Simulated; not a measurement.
# BiIn, r2SCAN: a self-consistent calculation at fixed positions

Program: an electronic-structure code (development build), plane waves with its own PAW datasets. The cell is a known structure type with other elements put in, at an estimated volume. It was generated, and needn't be a real material.

## Input

Lengths are in Å, energies in eV and positions fractional. Keys for the starting density, mixing and convergence are left out.

```yaml
crystal:
  lattice:
    - [0.0, 3.102084, 3.102084]
    - [3.102084, 0.0, 3.102084]
    - [3.102084, 3.102084, 0.0]
  atoms:
    - { symbol: Bi, position: [0.5, 0.5, 0.5] }
    - { symbol: In, position: [0.0, 0.0, 0.0] }
kpoints:
  mp_grid: { grid: [5, 5, 5], shift: [0.0, 0.0, 0.0] }
magnetization:
  spin_polarized: false
scf:
  occupations: { method: fermi_dirac, width: 0.0174 }
  lower_state_search: "off"
hamiltonian:
  pseudopotentials: { kind: paw }
  xc: r2scan
basis:
  ecutwfc: 500
```

## Result

- Free energy: -18022.7520 eV per cell, -9011.3760 eV per atom (its zero depends on the PAW datasets)
- Energy extrapolated to zero smearing: -18022.7494 eV per cell
- Valence electrons: 28
- k-points at the start of the run: 10
- Spin: not polarised

Electrons near each atom are the smooth valence density's integral over a sphere (radii in Å: Bi 1.40, In 1.40). The spheres may overlap, only waves up to 11 Å⁻¹ are summed, and the values aren't ionic charges.

| Atom | Electrons |
|---|---|
| Bi 1 | 12.88 |
| In 2 | 11.40 |

Long-wave Fourier components of the smooth valence density, as the integral over the cell of the density times exp(-iG·r), in electrons:

| h k l | d, Å | Re | Im |
|---|---|---|---|
| 0 0 1 | 3.582 | -0.71 | 0.00 |
| 0 1 0 | 3.582 | -0.71 | 0.00 |
| 1 0 0 | 3.582 | -0.71 | 0.00 |
| 1 1 1 | 3.582 | -0.71 | 0.00 |
| 0 1 1 | 3.102 | 15.9 | 0.00 |
| 1 0 1 | 3.102 | 15.9 | 0.00 |
| 1 1 0 | 3.102 | 15.9 | 0.00 |
| 0 1 -1 | 2.193 | 10.5 | 0.00 |
| 1 0 -1 | 2.193 | 10.5 | 0.00 |
| 1 1 2 | 2.193 | 10.5 | 0.00 |
| 1 2 1 | 2.193 | 10.5 | 0.00 |
| 1 -1 0 | 2.193 | 10.5 | 0.00 |
| 2 1 1 | 2.193 | 10.5 | 0.00 |
| 0 1 2 | 1.871 | 0.50 | 0.00 |

This state isn't known to be the ground state.
